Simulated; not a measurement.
# KCd4P3, RPBE: a self-consistent calculation at fixed positions

Program: an electronic-structure code (development build), plane waves with its own PAW datasets. The cell is strained, with displaced atoms. It was generated, and needn't be a real material.

## Input

Lengths are in Å, energies in eV and positions fractional. Keys for the starting density, mixing and convergence are left out.

```yaml
crystal:
  lattice:
    - [4.179176, -0.022113, 0.064563]
    - [-2.108739, 3.599345, 0.021996]
    - [-1.921066, 1.376943, 11.720254]
  atoms:
    - { symbol: K, position: [0.546708, 0.536416, 0.498775] }
    - { symbol: Cd, position: [0.092607, 0.899142, 0.266421] }
    - { symbol: Cd, position: [0.899279, 0.130265, 0.729434] }
    - { symbol: Cd, position: [0.322257, 0.707412, 0.906069] }
    - { symbol: Cd, position: [0.723491, 0.310105, 0.096537] }
    - { symbol: P, position: [0.228114, 0.793422, 0.672674] }
    - { symbol: P, position: [0.780047, 0.252864, 0.300328] }
    - { symbol: P, position: [0.976669, 0.979835, 0.999029] }
kpoints:
  mp_grid: { grid: [5, 5, 2], shift: [0.0, 0.5, 0.5] }
magnetization:
  spin_polarized: false
scf:
  occupations: { method: fermi_dirac, width: 0.0566 }
  lower_state_search: "off"
hamiltonian:
  pseudopotentials: { kind: paw }
  xc: rpbe
basis:
  ecutwfc: 420
```

## Result

- Free energy: -36869.9326 eV per cell, -4608.7416 eV per atom (its zero depends on the PAW datasets)
- Energy extrapolated to zero smearing: -36869.9323 eV per cell
- Valence electrons: 104
- k-points at the start of the run: 25
- Spin: not polarised

Electrons near each atom are the smooth valence density's integral over a sphere (radii in Å: K 1.40, Cd 1.40, P 1.39). The spheres may overlap, only waves up to 11 Å⁻¹ are summed, and the values aren't ionic charges.

| Atom | Electrons |
|---|---|
| K 1 | 7.89 |
| Cd 2 | 19.02 |
| Cd 3 | 18.94 |
| Cd 4 | 18.79 |
| Cd 5 | 18.92 |
| P 6 | 4.65 |
| P 7 | 4.85 |
| P 8 | 4.62 |

Long-wave Fourier components of the smooth valence density, as its integral over the cell times exp(-iG·r), in electrons:

| h k l | d, Å | Re | Im |
|---|---|---|---|
| 0 0 1 | 11.726 | 20.0 | -0.65 |
| 0 0 2 | 5.863 | -15.7 | -1.91 |
| 0 0 3 | 3.909 | 5.68 | 1.86 |
| 1 -1 -1 | 3.605 | 15.3 | 4.21 |
| 1 0 0 | 3.589 | 13.2 | 4.00 |
| 1 -1 0 | 3.561 | -13.4 | 2.05 |
| 0 1 0 | 3.558 | 10.2 | 0.01 |
| 0 1 1 | 3.535 | -3.35 | -0.49 |
| 1 0 -1 | 3.492 | -5.98 | 2.49 |
| 1 0 1 | 3.375 | 0.57 | -2.97 |
| 1 -1 -2 | 3.340 | 6.13 | -2.34 |
| 0 1 -1 | 3.287 | -2.18 | -0.01 |
| 1 -1 1 | 3.240 | -56.4 | 0.01 |
| 0 1 2 | 3.235 | -53.3 | 5.19 |

This state isn't known to be the ground state.
